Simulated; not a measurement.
# N2F5OH6Ga2, PBE: a self-consistent calculation at fixed positions

Program: an electronic-structure code (development build), plane waves with its own PAW datasets. The cell is a crystal's, with a point defect. It was generated, and needn't be a real material.

## Input

Lengths are in Å, energies in eV and positions fractional. Keys for the starting density, mixing and convergence are left out.

```yaml
crystal:
  lattice:
    - [-5.26802, 0.046227, -0.012879]
    - [0.046227, -5.40724, 0.051543]
    - [-0.011447, 2.656933, 4.721576]
  atoms:
    - { symbol: "N", position: [0.754316, 0.323485, 0.176793] }
    - { symbol: "N", position: [0.253529, 0.860441, 0.175495] }
    - { symbol: F, position: [0.730077, 0.961719, 0.42135] }
    - { symbol: F, position: [0.281422, 0.47102, 0.406836] }
    - { symbol: O, position: [0.499777, 0.419732, 0.83591] }
    - { symbol: F, position: [0.476016, 0.924613, 0.811354] }
    - { symbol: H, position: [0.706169, 0.543292, 0.269514] }
    - { symbol: H, position: [0.274348, 0.737056, 0.269177] }
    - { symbol: H, position: [0.265309, 0.062296, 0.260363] }
    - { symbol: H, position: [0.705101, 0.216048, 0.277772] }
    - { symbol: Ga, position: [0.744704, 0.172098, 0.819327] }
    - { symbol: Ga, position: [0.256679, 0.650749, 0.819883] }
    - { symbol: H, position: [0.942785, 0.358464, 0.195087] }
    - { symbol: H, position: [0.085849, 0.871091, 0.228573] }
    - { symbol: F, position: [0.997818, 0.390236, 0.789147] }
    - { symbol: F, position: [0.001257, 0.891218, 0.777663] }
kpoints:
  mp_grid: { grid: [4, 4, 4], shift: [0.5, 0.0, 0.5] }
magnetization:
  spin_polarized: false
scf:
  occupations: { method: fermi_dirac }
  lower_state_search: "off"
hamiltonian:
  pseudopotentials: { kind: paw }
  xc: pbe
basis:
  ecutwfc: 420
```

## Result

- Free energy: -13038.8359 eV per cell, -814.9272 eV per atom (its zero depends on the PAW datasets)
- Energy extrapolated to zero smearing: -13038.7316 eV per cell
- Valence electrons: 83
- k-points at the start of the run: 32
- Spin: not polarised

Electrons near each atom are the smooth valence density's integral over a sphere (radii in Å: N 1.02, F 0.96, O 0.95, H 0.66, Ga 1.40). The spheres may overlap, only waves up to 11 Å⁻¹ are summed, and the values aren't ionic charges.

| Atom | Electrons |
|---|---|
| N 1 | 5.70 |
| N 2 | 5.89 |
| F 3 | 6.71 |
| F 4 | 6.69 |
| O 5 | 5.59 |
| F 6 | 6.78 |
| H 7 | 0.83 |
| H 8 | 0.93 |
| H 9 | 1.06 |
| H 10 | 0.97 |
| Ga 11 | 14.04 |
| Ga 12 | 13.86 |
| H 13 | 0.99 |
| H 14 | 1.18 |
| F 15 | 6.80 |
| F 16 | 6.75 |

Long-wave Fourier components of the smooth valence density, as its integral over the cell times exp(-iG·r), in electrons:

| h k l | d, Å | Re | Im |
|---|---|---|---|
| 1 0 0 | 5.267 | -1.10 | -1.05 |
| 0 0 1 | 4.747 | 9.86 | 23.9 |
| 0 1 0 | 4.737 | 0.75 | -0.70 |
| 0 1 -1 | 4.659 | -0.71 | -1.43 |
| 1 -1 0 | 3.553 | -22.5 | 15.6 |
| 1 0 -1 | 3.534 | -0.80 | -2.45 |
| 1 0 1 | 3.518 | -0.41 | 0.93 |
| 1 -1 1 | 3.512 | -20.4 | -18.1 |
| 1 1 0 | 3.492 | 21.6 | 14.5 |
| 1 1 -1 | 3.468 | 18.7 | -16.1 |
| 0 1 1 | 2.754 | -1.04 | -1.03 |
| 0 1 -2 | 2.708 | -1.43 | 2.30 |
| 0 2 -1 | 2.703 | -14.1 | 0.74 |
| 2 0 0 | 2.634 | -14.7 | 2.38 |

This state isn't known to be the ground state.
